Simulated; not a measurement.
# P2ZrH2O6, r2SCAN +U: a self-consistent calculation at fixed positions

Program: an electronic-structure code (development build), plane waves with its own PAW datasets. The cell matches entry 1529538 of the Crystallography Open Database, at 1.025 times its volume per atom.

## Input

Lengths are in Å, energies in eV and positions fractional. Keys for the starting density, mixing and convergence are left out.

```yaml
crystal:
  lattice:
    - [5.462889, 0.0, 0.0]
    - [-2.731444, 4.731005, 0.0]
    - [0.0, 0.0, 5.625222]
  atoms:
    - { symbol: P, position: [0.3333, 0.6667, 0.298] }
    - { symbol: P, position: [0.6667, 0.3333, 0.702] }
    - { symbol: Zr, position: [0.0, 0.0, 0.0] }
    - { symbol: H, position: [0.3333, 0.6667, 0.554] }
    - { symbol: H, position: [0.6667, 0.3333, 0.446] }
    - { symbol: O, position: [0.18, 0.82, 0.214] }
    - { symbol: O, position: [0.18, 0.36, 0.214] }
    - { symbol: O, position: [0.64, 0.82, 0.214] }
    - { symbol: O, position: [0.82, 0.18, 0.786] }
    - { symbol: O, position: [0.82, 0.64, 0.786] }
    - { symbol: O, position: [0.36, 0.18, 0.786] }
kpoints:
  mp_grid: { grid: [4, 4, 3], shift: [0.0, 0.0, 0.0] }
magnetization:
  spin_polarized: false
scf:
  occupations: { method: fermi_dirac, width: 0.0384 }
  lower_state_search: "off"
hamiltonian:
  pseudopotentials: { kind: paw }
  xc: r2scan
  hubbard:
    projectors: all-electron-ortho-atomic
    sites:
      - { species: Zr, l: d, u_eff: 6.29 }
      - { species: O, l: p, u_eff: 5.33 }
basis:
  ecutwfc: 500
```

## Result

- Free energy: -9151.0565 eV per cell, -831.9142 eV per atom (its zero depends on the PAW datasets)
- Energy extrapolated to zero smearing: -9151.0565 eV per cell
- Valence electrons: 60
- k-points at the start of the run: 17
- Spin: not polarised

Electrons near each atom are the smooth valence density's integral over a sphere (radii in Å: P 1.39, Zr 1.40, H 0.66, O 0.95). The spheres may overlap, only waves up to 11 Å⁻¹ are summed, and the values aren't ionic charges.

| Atom | Electrons |
|---|---|
| P 1 | 8.72 |
| P 2 | 8.72 |
| Zr 3 | 9.87 |
| H 4 | 0.74 |
| H 5 | 0.74 |
| O 6 | 6.05 |
| O 7 | 6.05 |
| O 8 | 6.05 |
| O 9 | 6.05 |
| O 10 | 6.05 |
| O 11 | 6.05 |

Eigenvalues of the Hubbard occupation matrices (for one spin):

- Zr 3 4d: 0.08 0.09 0.09 0.23 0.23
- O 6 2p: 0.79 0.92 0.92
- O 7 2p: 0.79 0.92 0.92
- O 8 2p: 0.79 0.92 0.92
- O 9 2p: 0.79 0.92 0.92
- O 10 2p: 0.79 0.92 0.92
- O 11 2p: 0.79 0.92 0.92

Long-wave Fourier components of the smooth valence density, as the integral over the cell of the density times exp(-iG·r), in electrons:

| h k l | d, Å | Re | Im |
|---|---|---|---|
| 0 0 1 | 5.625 | 12.8 | 0.00 |
| 0 1 0 | 4.731 | 6.84 | 0.00 |
| 1 0 0 | 4.731 | 6.84 | 0.00 |
| 1 -1 0 | 4.731 | 6.84 | 0.00 |
| 0 1 1 | 3.621 | 21.8 | 0.00 |
| 0 1 -1 | 3.621 | -4.75 | 0.00 |
| 1 0 1 | 3.621 | -4.75 | 0.00 |
| 1 0 -1 | 3.621 | 21.8 | 0.00 |
| 1 -1 1 | 3.621 | 21.8 | 0.00 |
| 1 -1 -1 | 3.621 | -4.75 | 0.00 |
| 0 0 2 | 2.813 | -19.3 | 0.00 |
| 1 1 0 | 2.731 | 0.47 | 0.00 |
| 1 -2 0 | 2.731 | 0.47 | 0.00 |
| 2 -1 0 | 2.731 | 0.47 | 0.00 |

This state isn't known to be the ground state.
